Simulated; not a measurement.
# GdFLiMg2Ga, PBE: a self-consistent calculation at fixed positions

Program: an electronic-structure code (development build), plane waves with its own PAW datasets. The cell is a stack of two films. It was generated, and needn't be a real material.

## Input

Lengths are in Å, energies in eV and positions fractional. Keys for the starting density, mixing and convergence are left out.

```yaml
crystal:
  lattice:
    - [4.018466, 0.139311, 0.087066]
    - [1.888586, -3.402226, -0.030476]
    - [0.167714, 0.164616, 8.356202]
  atoms:
    - { symbol: Gd, position: [0.967096, 0.640065, 0.218915] }
    - { symbol: F, position: [0.306524, 0.993859, 0.078712] }
    - { symbol: Li, position: [0.687113, 0.864344, 0.731676] }
    - { symbol: Mg, position: [0.441572, 0.512707, 0.578119] }
    - { symbol: Mg, position: [0.082698, 0.110163, 0.87921] }
    - { symbol: Ga, position: [0.06832, 0.188679, 0.428867] }
kpoints:
  mp_grid: { grid: [5, 5, 2], shift: [0.0, 0.0, 0.0] }
magnetization:
  spin_polarized: false
scf:
  occupations: { method: fermi_dirac }
  lower_state_search: "off"
hamiltonian:
  pseudopotentials: { kind: paw }
  xc: pbe
basis:
  ecutwfc: 420
```

## Result

- Free energy: -17969.2194 eV per cell, -2994.8699 eV per atom (its zero depends on the PAW datasets)
- Energy extrapolated to zero smearing: -17968.7943 eV per cell
- Valence electrons: 61
- k-points at the start of the run: 26
- Spin: not polarised

Electrons near each atom are the smooth valence density's integral over a sphere (radii in Å: Gd 1.40, F 0.96, Li 1.40, Mg 1.40, Ga 1.40). The spheres may overlap, only waves up to 11 Å⁻¹ are summed, and the values aren't ionic charges.

| Atom | Electrons |
|---|---|
| Gd 1 | 15.95 |
| F 2 | 6.72 |
| Li 3 | 2.83 |
| Mg 4 | 9.08 |
| Mg 5 | 9.19 |
| Ga 6 | 12.27 |

Long-wave Fourier components of the smooth valence density, as its integral over the cell times exp(-iG·r), in electrons:

| h k l | d, Å | Re | Im |
|---|---|---|---|
| 0 0 1 | 8.346 | -3.81 | -11.1 |
| 0 0 2 | 4.173 | 0.52 | -0.83 |
| 1 0 0 | 3.577 | 17.6 | -11.8 |
| 0 1 0 | 3.464 | 1.51 | -2.47 |
| 1 1 0 | 3.372 | -3.36 | -12.1 |
| 1 0 1 | 3.356 | 3.38 | -14.7 |
| 0 1 -1 | 3.244 | 4.56 | 1.29 |
| 1 0 -1 | 3.224 | 3.26 | 12.0 |
| 0 1 1 | 3.156 | 16.8 | 10.0 |
| 1 1 1 | 3.142 | -3.66 | 11.0 |
| 1 1 -1 | 3.111 | -10.0 | -14.3 |
| 1 0 2 | 2.793 | -6.53 | 5.44 |
| 0 0 3 | 2.782 | -11.4 | 4.88 |
| 0 1 -2 | 2.717 | -8.33 | -23.8 |

This state isn't known to be the ground state.
